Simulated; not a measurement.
# SiClS3Cu3, r2SCAN: a self-consistent calculation at fixed positions

Program: an electronic-structure code (development build), plane waves with its own PAW datasets. The cell is a crystal's, with a point defect. It was generated, and needn't be a real material.

## Input

Lengths are in Å, energies in eV and positions fractional. Keys for the starting density, mixing and convergence are left out.

```yaml
crystal:
  lattice:
    - [3.681, 2.084475, 3.394591]
    - [-3.760641, 2.131219, 3.450487]
    - [0.000661, -4.17731, 3.399013]
  atoms:
    - { symbol: Si, position: [0.295429, 0.215899, 0.238073] }
    - { symbol: Cl, position: [0.621959, 0.568225, 0.590928] }
    - { symbol: S, position: [5.6e-05, 0.505031, 0.02665] }
    - { symbol: S, position: [0.076133, 0.956982, 0.455762] }
    - { symbol: S, position: [0.452926, 0.972975, 0.995694] }
    - { symbol: Cu, position: [0.737272, 0.185466, 0.744985] }
    - { symbol: Cu, position: [0.767492, 0.83697, 0.188438] }
    - { symbol: Cu, position: [0.200782, 0.78652, 0.718332] }
kpoints:
  mp_grid: { grid: [4, 4, 4], shift: [0.5, 0.5, 0.5] }
magnetization:
  spin_polarized: false
scf:
  occupations: { method: fermi_dirac }
  lower_state_search: "off"
hamiltonian:
  pseudopotentials: { kind: paw }
  xc: r2scan
basis:
  ecutwfc: 500
```

## Result

- Free energy: -24334.0997 eV per cell, -3041.7625 eV per atom (its zero depends on the PAW datasets)
- Energy extrapolated to zero smearing: -24334.0479 eV per cell
- Valence electrons: 86
- k-points at the start of the run: 32
- Spin: not polarised

Electrons near each atom are the smooth valence density's integral over a sphere (radii in Å: Si 1.40, Cl 1.28, S 1.32, Cu 1.40). The spheres may overlap, only waves up to 11 Å⁻¹ are summed, and the values aren't ionic charges.

| Atom | Electrons |
|---|---|
| Si 1 | 3.57 |
| Cl 2 | 6.25 |
| S 3 | 5.25 |
| S 4 | 6.21 |
| S 5 | 5.68 |
| Cu 6 | 18.39 |
| Cu 7 | 18.58 |
| Cu 8 | 19.19 |

Long-wave Fourier components of the smooth valence density, as its integral over the cell times exp(-iG·r), in electrons:

| h k l | d, Å | Re | Im |
|---|---|---|---|
| 0 1 0 | 5.493 | 19.5 | 17.8 |
| 1 0 0 | 5.386 | 5.34 | 15.9 |
| 0 0 1 | 5.339 | 2.71 | 16.8 |
| 0 1 1 | 4.009 | 12.1 | -0.27 |
| 1 1 0 | 3.985 | 14.1 | 12.0 |
| 1 0 1 | 3.976 | 9.36 | 5.20 |
| 1 -1 0 | 3.720 | -13.0 | -1.60 |
| 0 1 -1 | 3.671 | -7.30 | 1.20 |
| 1 0 -1 | 3.631 | -10.4 | 7.16 |
| 1 1 1 | 3.414 | -16.2 | 47.2 |
| 1 -1 1 | 3.057 | 6.03 | -31.6 |
| 1 -1 -1 | 3.048 | -10.1 | 43.6 |
| 1 1 -1 | 3.010 | -18.2 | -33.9 |
| 0 2 0 | 2.747 | -20.9 | 7.49 |

This state isn't known to be the ground state.
